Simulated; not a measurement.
# I2Na2O4H8, a composed functional: a self-consistent calculation at fixed positions

Program: an electronic-structure code (development build), plane waves with its own PAW datasets. The cell is strained, with displaced atoms. It was generated, and needn't be a real material.

## Input

Lengths are in Å, energies in eV and positions fractional. Keys for the starting density, mixing and convergence are left out.

```yaml
crystal:
  lattice:
    - [5.988556, -0.011475, 0.002689]
    - [-2.993604, 6.464049, 0.007085]
    - [-1.035119, -3.085659, 6.337395]
  atoms:
    - { symbol: I, position: [0.129389, 0.855261, 0.218035] }
    - { symbol: I, position: [0.868596, 0.107445, 0.764829] }
    - { symbol: Na, position: [0.816179, 0.640812, 0.481064] }
    - { symbol: Na, position: [0.152667, 0.329723, 0.496593] }
    - { symbol: O, position: [0.377692, 0.504736, 0.271779] }
    - { symbol: O, position: [0.603976, 0.477178, 0.720157] }
    - { symbol: O, position: [0.18591, 0.702526, 0.703256] }
    - { symbol: O, position: [0.768016, 0.265984, 0.27232] }
    - { symbol: H, position: [0.388462, 0.846003, 0.731027] }
    - { symbol: H, position: [0.620394, 0.154884, 0.269168] }
    - { symbol: H, position: [0.207761, 0.754611, 0.873789] }
    - { symbol: H, position: [0.788188, 0.270855, 0.150882] }
    - { symbol: H, position: [0.261184, 0.38183, 0.148205] }
    - { symbol: H, position: [0.726682, 0.639134, 0.851195] }
    - { symbol: H, position: [0.361785, 0.64304, 0.305147] }
    - { symbol: H, position: [0.666399, 0.361083, 0.731412] }
kpoints:
  mp_grid: { grid: [4, 3, 3], shift: [0.0, 0.0, 0.5] }
magnetization:
  spin_polarized: false
scf:
  occupations: { method: fermi_dirac }
  lower_state_search: "off"
hamiltonian:
  pseudopotentials: { kind: paw }
  xc: { exchange: r2scan, correlation: pbe }
basis:
  ecutwfc: 500
```

## Result

- Free energy: -20441.3885 eV per cell, -1277.5868 eV per atom (its zero depends on the PAW datasets)
- Energy extrapolated to zero smearing: -20441.3885 eV per cell
- Valence electrons: 84
- k-points at the start of the run: 19
- Spin: not polarised

Electrons near each atom are the smooth valence density's integral over a sphere (radii in Å: I 1.40, Na 1.40, O 0.95, H 0.66). The spheres may overlap, only waves up to 11 Å⁻¹ are summed, and the values aren't ionic charges.

| Atom | Electrons |
|---|---|
| I 1 | 15.15 |
| I 2 | 15.14 |
| Na 3 | 8.29 |
| Na 4 | 8.25 |
| O 5 | 6.08 |
| O 6 | 5.87 |
| O 7 | 5.78 |
| O 8 | 6.18 |
| H 9 | 0.71 |
| H 10 | 1.25 |
| H 11 | 0.75 |
| H 12 | 1.24 |
| H 13 | 1.21 |
| H 14 | 0.84 |
| H 15 | 1.00 |
| H 16 | 0.83 |

Long-wave Fourier components of the smooth valence density, as its integral over the cell times exp(-iG·r), in electrons:

| h k l | d, Å | Re | Im |
|---|---|---|---|
| 0 0 1 | 6.342 | -14.8 | -1.13 |
| 0 1 0 | 5.810 | -3.34 | 0.82 |
| 0 1 -1 | 5.700 | 4.57 | -0.74 |
| 1 -1 0 | 5.428 | 0.51 | -0.31 |
| 1 0 0 | 5.122 | 19.5 | 0.88 |
| 1 0 -1 | 4.847 | 12.5 | -1.78 |
| 1 -1 1 | 4.244 | -22.0 | 1.31 |
| 1 -1 -1 | 4.013 | 9.80 | -3.68 |
| 0 1 1 | 3.576 | 18.3 | 3.35 |
| 0 1 -2 | 3.499 | -17.4 | 0.64 |
| 1 1 -1 | 3.486 | 11.7 | 1.90 |
| 1 0 1 | 3.463 | -16.7 | -0.40 |
| 1 -2 1 | 3.393 | -22.3 | 2.73 |
| 1 -2 0 | 3.352 | -35.2 | 4.88 |

This state isn't known to be the ground state.
